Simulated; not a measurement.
# Gd2CuO4, PBE: a self-consistent calculation at fixed positions

Program: an electronic-structure code (development build), plane waves with its own PAW datasets. The cell matches entry 2002885 of the Crystallography Open Database, at 1.011 times its volume per atom.

## Input

Lengths are in Å, energies in eV and positions fractional. Keys for the starting density, mixing and convergence are left out.

```yaml
crystal:
  lattice:
    - [0.0, 3.903994, 0.0]
    - [3.903994, 0.0, 0.0]
    - [1.951997, 1.951997, -5.921225]
  atoms:
    - { symbol: Gd, position: [0.35, 0.35, 0.3] }
    - { symbol: Gd, position: [0.65, 0.65, 0.7] }
    - { symbol: Cu, position: [0.0, 0.0, 0.0] }
    - { symbol: O, position: [0.75, 0.25, 0.5] }
    - { symbol: O, position: [0.25, 0.75, 0.5] }
    - { symbol: O, position: [0.5, 0.0, 0.0] }
    - { symbol: O, position: [0.0, 0.5, 0.0] }
kpoints:
  mp_grid: { grid: [5, 5, 3], shift: [0.5, 0.5, 0.5] }
magnetization:
  spin_polarized: false
scf:
  occupations: { method: fermi_dirac }
  lower_state_search: "off"
hamiltonian:
  pseudopotentials: { kind: paw }
  xc: pbe
basis:
  ecutwfc: 420
```

## Result

- Free energy: -27552.8260 eV per cell, -3936.1180 eV per atom (its zero depends on the PAW datasets)
- Energy extrapolated to zero smearing: -27552.1225 eV per cell
- Valence electrons: 79
- k-points at the start of the run: 24
- Spin: not polarised

Electrons near each atom are the smooth valence density's integral over a sphere (radii in Å: Gd 1.40, Cu 1.40, O 0.95). The spheres may overlap, only waves up to 11 Å⁻¹ are summed, and the values aren't ionic charges.

| Atom | Electrons |
|---|---|
| Gd 1 | 15.91 |
| Gd 2 | 15.91 |
| Cu 3 | 19.11 |
| O 4 | 5.68 |
| O 5 | 5.68 |
| O 6 | 5.63 |
| O 7 | 5.63 |

Long-wave Fourier components of the smooth valence density, as its integral over the cell times exp(-iG·r), in electrons:

| h k l | d, Å | Re | Im |
|---|---|---|---|
| 0 0 1 | 5.921 | 8.04 | 0.00 |
| 0 1 0 | 3.708 | 1.24 | 0.00 |
| 0 1 1 | 3.708 | 1.24 | 0.00 |
| 1 0 0 | 3.708 | 1.24 | 0.00 |
| 1 0 1 | 3.708 | 1.24 | 0.00 |
| 0 0 2 | 2.961 | 15.5 | 0.00 |
| 0 1 2 | 2.776 | 32.6 | 0.00 |
| 0 1 -1 | 2.776 | 32.6 | 0.00 |
| 1 0 2 | 2.776 | 32.6 | 0.00 |
| 1 0 -1 | 2.776 | 32.6 | 0.00 |
| 1 1 1 | 2.760 | 16.4 | 0.00 |
| 1 -1 0 | 2.760 | 16.4 | 0.00 |
| 1 1 0 | 2.502 | 7.88 | 0.00 |
| 1 1 2 | 2.502 | 7.88 | 0.00 |

This state isn't known to be the ground state.
